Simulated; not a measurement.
# SbCr, a composed functional: a self-consistent calculation at fixed positions

Program: an electronic-structure code (development build), plane waves with its own PAW datasets. The cell is a known structure type with other elements put in, then strained and with its atoms displaced. It was generated, and needn't be a real material.

## Input

Lengths are in Å, energies in eV and positions fractional. Keys for the starting density, mixing and convergence are left out.

```yaml
crystal:
  lattice:
    - [0.023251, 2.596912, 2.663225]
    - [2.766414, 0.006591, 2.679885]
    - [2.773403, 2.620562, -0.000398]
  atoms:
    - { symbol: Sb, position: [0.015053, 0.958243, 0.02567] }
    - { symbol: Cr, position: [0.516838, 0.463541, 0.455028] }
kpoints:
  mp_grid: { grid: [6, 6, 6], shift: [0.5, 0.5, 0.5] }
magnetization:
  spin_polarized: false
scf:
  occupations: { method: fermi_dirac }
  lower_state_search: "off"
hamiltonian:
  pseudopotentials: { kind: paw }
  xc: { exchange: { rpbe: 0.84, pbe: 0.16 }, correlation: lyp }
basis:
  ecutwfc: 420
```

## Result

- Free energy: -9867.9964 eV per cell, -4933.9982 eV per atom (its zero depends on the PAW datasets)
- Energy extrapolated to zero smearing: -9867.9103 eV per cell
- Valence electrons: 29
- k-points at the start of the run: 108
- Spin: not polarised

Electrons near each atom are the smooth valence density's integral over a sphere (radii in Å: Sb 1.40, Cr 1.40). The spheres may overlap, only waves up to 11 Å⁻¹ are summed, and the values aren't ionic charges.

| Atom | Electrons |
|---|---|
| Sb 1 | 13.42 |
| Cr 2 | 13.44 |

Long-wave Fourier components of the smooth valence density, as the integral over the cell of the density times exp(-iG·r), in electrons:

| h k l | d, Å | Re | Im |
|---|---|---|---|
| 0 0 1 | 3.103 | -0.20 | -4.23 |
| 1 1 1 | 3.101 | 0.32 | -3.80 |
| 0 1 0 | 3.091 | -0.54 | 0.19 |
| 1 0 0 | 3.066 | -0.47 | 0.15 |
| 0 1 1 | 2.758 | 15.9 | 5.20 |
| 1 1 0 | 2.672 | 16.5 | 2.40 |
| 1 0 1 | 2.605 | 15.9 | -0.45 |
| 1 2 1 | 1.925 | 10.5 | 5.27 |
| 1 0 -1 | 1.913 | 11.4 | -2.04 |
| 1 1 2 | 1.905 | 10.3 | 3.16 |
| 1 -1 0 | 1.883 | 10.9 | -3.93 |
| 0 1 -1 | 1.871 | 11.0 | 1.87 |
| 2 1 1 | 1.859 | 11.1 | 1.34 |
| 1 2 2 | 1.656 | 1.30 | -3.70 |

This state isn't known to be the ground state. Spin polarisation was switched off, and a magnetic state may lie much lower.
